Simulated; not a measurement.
# KO, PBE: a self-consistent calculation at fixed positions

Program: an electronic-structure code (development build), plane waves with its own PAW datasets. The system is an isolated atom, molecule or cluster in a periodic box.

## Input

Lengths are in Å, energies in eV and positions fractional. Keys for the starting density, mixing and convergence are left out.

```yaml
crystal:
  lattice:
    - [6.987667, 0.0, 0.0]
    - [0.0, 10.441384, 0.0]
    - [0.0, 0.0, 11.441632]
  atoms:
    - { symbol: K, position: [0.256276, 0.548247, 0.444974] }
    - { symbol: O, position: [0.36881, 0.626522, 0.625921] }
kpoints:
  mp_grid: { grid: [1, 1, 1], shift: [0.0, 0.0, 0.0] }
magnetization:
  spin_polarized: false
scf:
  occupations: { method: fermi_dirac }
  lower_state_search: "off"
hamiltonian:
  pseudopotentials: { kind: paw }
  xc: pbe
basis:
  ecutwfc: 420
```

## Result

- Free energy: -2101.5754 eV per cell, -1050.7877 eV per atom (its zero depends on the PAW datasets)
- Energy extrapolated to zero smearing: -2101.4410 eV per cell
- Valence electrons: 15
- k-points at the start of the run: 1
- Spin: not polarised

Electrons near each atom are the smooth valence density's integral over a sphere (radii in Å: K 1.40, O 0.95). The spheres may overlap, only waves up to 11 Å⁻¹ are summed, and the values aren't ionic charges.

| Atom | Electrons |
|---|---|
| K 1 | 7.86 |
| O 2 | 5.31 |

Long-wave Fourier components of the smooth valence density, as its integral over the cell times exp(-iG·r), in electrons:

| h k l | d, Å | Re | Im |
|---|---|---|---|
| 0 0 1 | 11.442 | -12.1 | 1.96 |
| 0 1 0 | 10.441 | -12.1 | 6.99 |
| 0 1 1 | 7.713 | 7.52 | -5.96 |
| 0 1 -1 | 7.713 | 12.4 | -4.65 |
| 1 0 0 | 6.988 | -4.50 | -12.0 |
| 1 0 1 | 5.963 | 3.82 | 7.10 |
| 1 0 -1 | 5.963 | 2.48 | 12.7 |
| 1 1 0 | 5.807 | 8.37 | 6.96 |
| 1 -1 0 | 5.807 | -2.16 | 12.9 |
| 0 0 2 | 5.721 | 5.45 | -1.38 |
| 0 2 0 | 5.221 | 5.65 | -9.76 |
| 1 1 1 | 5.178 | -4.17 | -2.95 |
| 1 1 -1 | 5.178 | -8.38 | -9.60 |
| 1 -1 1 | 5.178 | 0.10 | -9.97 |

This state isn't known to be the ground state.
